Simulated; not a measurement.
# Ba4Ge2Ti2N2, PBE: a self-consistent calculation at fixed positions

Program: an electronic-structure code (development build), plane waves with its own PAW datasets. The cell is a known structure type with other elements put in, at an estimated volume. It was generated, and needn't be a real material.

## Input

Lengths are in Å, energies in eV and positions fractional. Keys for the starting density, mixing and convergence are left out.

```yaml
crystal:
  lattice:
    - [7.113897, 0.0, 0.0]
    - [0.0, 4.131536, 0.0]
    - [-2.956208, 0.0, 8.649161]
  atoms:
    - { symbol: Ba, position: [0.7962, 0.25, 0.0384] }
    - { symbol: Ba, position: [0.2038, 0.75, 0.9616] }
    - { symbol: Ba, position: [0.8108, 0.25, 0.6173] }
    - { symbol: Ba, position: [0.1892, 0.75, 0.3827] }
    - { symbol: Ge, position: [0.3403, 0.25, 0.7034] }
    - { symbol: Ge, position: [0.6597, 0.75, 0.2966] }
    - { symbol: Ti, position: [0.4609, 0.25, 0.2464] }
    - { symbol: Ti, position: [0.5391, 0.75, 0.7536] }
    - { symbol: "N", position: [0.185, 0.25, 0.174] }
    - { symbol: "N", position: [0.815, 0.75, 0.826] }
kpoints:
  mp_grid: { grid: [3, 4, 2], shift: [0.5, 0.5, 0.0] }
magnetization:
  spin_polarized: false
scf:
  occupations: { method: fermi_dirac }
  lower_state_search: "off"
hamiltonian:
  pseudopotentials: { kind: paw }
  xc: pbe
basis:
  ecutwfc: 420
```

## Result

- Free energy: -38160.4152 eV per cell, -3816.0415 eV per atom (its zero depends on the PAW datasets)
- Energy extrapolated to zero smearing: -38160.3132 eV per cell
- Valence electrons: 102
- k-points at the start of the run: 8
- Spin: not polarised

Electrons near each atom are the smooth valence density's integral over a sphere (radii in Å: Ba 1.40, Ge 1.40, Ti 1.40, N 1.02). The spheres may overlap, only waves up to 11 Å⁻¹ are summed, and the values aren't ionic charges.

| Atom | Electrons |
|---|---|
| Ba 1 | 7.45 |
| Ba 2 | 7.45 |
| Ba 3 | 7.42 |
| Ba 4 | 7.42 |
| Ge 5 | 13.12 |
| Ge 6 | 13.12 |
| Ti 7 | 11.32 |
| Ti 8 | 11.32 |
| N 9 | 4.84 |
| N 10 | 4.84 |

Long-wave Fourier components of the smooth valence density, as its integral over the cell times exp(-iG·r), in electrons:

| h k l | d, Å | Re | Im |
|---|---|---|---|
| 0 0 1 | 8.649 | 1.24 | 0.00 |
| 1 0 0 | 6.732 | -20.7 | 0.00 |
| 1 0 -1 | 6.412 | 3.38 | 0.00 |
| 1 0 1 | 4.635 | 7.55 | 0.00 |
| 1 0 -2 | 4.331 | 31.5 | 0.00 |
| 0 0 2 | 4.325 | -31.5 | 0.00 |
| 0 1 1 | 3.728 | 0.94 | 0.00 |
| 0 1 -1 | 3.728 | -0.94 | 0.00 |
| 2 0 -1 | 3.548 | 16.9 | 0.00 |
| 1 1 0 | 3.521 | -12.2 | 0.00 |
| 1 -1 0 | 3.521 | 12.2 | 0.00 |
| 1 1 -1 | 3.473 | 0.40 | 0.00 |
| 1 -1 -1 | 3.473 | -0.40 | 0.00 |
| 2 0 0 | 3.366 | -13.2 | 0.00 |

This state isn't known to be the ground state.
